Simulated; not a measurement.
# P8Hg2, a composed functional: a self-consistent calculation at fixed positions

Program: an electronic-structure code (development build), plane waves with its own PAW datasets. The cell is a known structure type with other elements put in, then strained and with its atoms displaced. It was generated, and needn't be a real material.

## Input

Lengths are in Å, energies in eV and positions fractional. Keys for the starting density, mixing and convergence are left out.

```yaml
crystal:
  lattice:
    - [5.353764, 0.040133, -0.104472]
    - [0.039673, 5.324331, -0.060493]
    - [-1.330507, -0.097352, 7.819597]
  atoms:
    - { symbol: P, position: [0.737041, 0.299096, 0.742632] }
    - { symbol: P, position: [0.251047, 0.801936, 0.744811] }
    - { symbol: P, position: [0.266457, 0.71215, 0.246073] }
    - { symbol: P, position: [0.76233, 0.195641, 0.247711] }
    - { symbol: P, position: [0.60448, 0.920862, 0.412414] }
    - { symbol: P, position: [0.394164, 0.396916, 0.102758] }
    - { symbol: P, position: [0.399961, 0.105145, 0.578129] }
    - { symbol: P, position: [0.5905, 0.606496, 0.904203] }
    - { symbol: Hg, position: [0.004894, 0.989347, 0.032341] }
    - { symbol: Hg, position: [0.002893, 0.502015, 0.511925] }
kpoints:
  mp_grid: { grid: [4, 4, 3], shift: [0.0, 0.0, 0.0] }
magnetization:
  spin_polarized: false
scf:
  occupations: { method: fermi_dirac }
  lower_state_search: "off"
hamiltonian:
  pseudopotentials: { kind: paw }
  xc: { exchange: b88, correlation: none }
basis:
  ecutwfc: 420
```

## Result

- Free energy: -33383.4383 eV per cell, -3338.3438 eV per atom (its zero depends on the PAW datasets)
- Energy extrapolated to zero smearing: -33383.4216 eV per cell
- Valence electrons: 80
- k-points at the start of the run: 26
- Spin: not polarised

Electrons near each atom are the smooth valence density's integral over a sphere (radii in Å: P 1.39, Hg 1.40). The spheres may overlap, only waves up to 11 Å⁻¹ are summed, and the values aren't ionic charges.

| Atom | Electrons |
|---|---|
| P 1 | 4.50 |
| P 2 | 4.48 |
| P 3 | 4.66 |
| P 4 | 4.54 |
| P 5 | 4.81 |
| P 6 | 4.60 |
| P 7 | 4.78 |
| P 8 | 4.58 |
| Hg 9 | 18.59 |
| Hg 10 | 18.54 |

Long-wave Fourier components of the smooth valence density, as its integral over the cell times exp(-iG·r), in electrons:

| h k l | d, Å | Re | Im |
|---|---|---|---|
| 0 0 1 | 7.791 | -0.98 | -2.68 |
| 0 1 0 | 5.323 | 0.66 | 1.03 |
| 1 0 0 | 5.260 | 22.0 | -1.02 |
| 1 0 -1 | 4.794 | 0.27 | 1.73 |
| 0 1 -1 | 4.441 | 23.2 | 6.16 |
| 0 1 1 | 4.350 | 22.7 | -3.32 |
| 1 0 1 | 4.025 | -0.42 | -2.38 |
| 0 0 2 | 3.895 | 22.0 | -8.61 |
| 1 1 0 | 3.762 | 6.31 | 1.11 |
| 1 -1 0 | 3.722 | -6.17 | -1.02 |
| 1 1 -1 | 3.605 | 28.1 | 3.51 |
| 1 -1 -1 | 3.522 | 27.8 | 2.83 |
| 1 0 -2 | 3.454 | 28.7 | 6.92 |
| 1 -1 1 | 3.216 | 34.9 | -4.46 |

This state isn't known to be the ground state.
